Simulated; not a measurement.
# O6Sm2TeTbBrBi2, r2SCAN: a self-consistent calculation at fixed positions

Program: an electronic-structure code (development build), plane waves with its own PAW datasets. The cell is a stack of two films. It was generated, and needn't be a real material.

## Input

Lengths are in Å, energies in eV and positions fractional. Keys for the starting density, mixing and convergence are left out.

```yaml
crystal:
  lattice:
    - [3.937915, 0.028279, 0.007324]
    - [0.028279, 3.951848, 0.009074]
    - [0.030235, 0.037458, 16.386426]
  atoms:
    - { symbol: O, position: [0.538799, 0.213229, 0.264191] }
    - { symbol: O, position: [0.077254, 0.69717, 0.26587] }
    - { symbol: Sm, position: [0.570934, 0.703563, 0.190934] }
    - { symbol: Sm, position: [0.078224, 0.199049, 0.339084] }
    - { symbol: Te, position: [0.088276, 0.184998, 0.066986] }
    - { symbol: Tb, position: [0.103224, 0.49579, 0.766722] }
    - { symbol: O, position: [0.598816, 0.481346, 0.685628] }
    - { symbol: O, position: [0.10076, 0.969681, 0.68302] }
    - { symbol: O, position: [0.609813, 0.467763, 0.850668] }
    - { symbol: O, position: [0.113364, 0.979693, 0.849736] }
    - { symbol: Br, position: [0.098816, 0.488275, 0.498635] }
    - { symbol: Bi, position: [0.618885, 0.977418, 0.618041] }
    - { symbol: Bi, position: [0.606151, 0.976303, 0.918096] }
kpoints:
  mp_grid: { grid: [5, 5, 2], shift: [0.5, 0.5, 0.0] }
magnetization:
  spin_polarized: false
scf:
  occupations: { method: fermi_dirac }
  lower_state_search: standard
hamiltonian:
  pseudopotentials: { kind: paw }
  xc: r2scan
basis:
  ecutwfc: 500
```

## Result

- Free energy: -64494.0215 eV per cell, -4961.0786 eV per atom (its zero depends on the PAW datasets)
- Energy extrapolated to zero smearing: -64493.8024 eV per cell
- Valence electrons: 140
- k-points at the start of the run: 26
- Spin: not polarised

Electrons near each atom are the smooth valence density's integral over a sphere (radii in Å: O 0.95, Sm 1.40, Te 1.40, Tb 1.40, Br 1.40, Bi 1.40). The spheres may overlap, only waves up to 11 Å⁻¹ are summed, and the values aren't ionic charges.

| Atom | Electrons |
|---|---|
| O 1 | 5.74 |
| O 2 | 5.74 |
| Sm 3 | 13.70 |
| Sm 4 | 13.79 |
| Te 5 | 14.15 |
| Tb 6 | 16.79 |
| O 7 | 5.71 |
| O 8 | 5.72 |
| O 9 | 5.70 |
| O 10 | 5.71 |
| Br 11 | 6.14 |
| Bi 12 | 12.69 |
| Bi 13 | 12.70 |

Long-wave Fourier components of the smooth valence density, as its integral over the cell times exp(-iG·r), in electrons:

| h k l | d, Å | Re | Im |
|---|---|---|---|
| 0 0 1 | 16.386 | 9.95 | 10.0 |
| 0 0 2 | 8.193 | -32.7 | -1.24 |
| 0 0 3 | 5.462 | 5.54 | 8.34 |
| 0 0 4 | 4.097 | -4.15 | -7.45 |
| 0 1 0 | 3.951 | 5.86 | -8.57 |
| 1 0 0 | 3.938 | 8.60 | -5.91 |
| 0 1 1 | 3.845 | 0.51 | -4.10 |
| 0 1 -1 | 3.837 | 10.2 | 3.25 |
| 1 0 1 | 3.832 | -6.05 | 0.49 |
| 1 0 -1 | 3.825 | -0.62 | 1.35 |
| 0 1 2 | 3.566 | 27.1 | -11.3 |
| 1 0 2 | 3.554 | 4.16 | 15.2 |
| 0 1 -2 | 3.553 | 10.2 | -5.87 |
| 1 0 -2 | 3.544 | -8.20 | -4.62 |

This state isn't known to be the ground state.
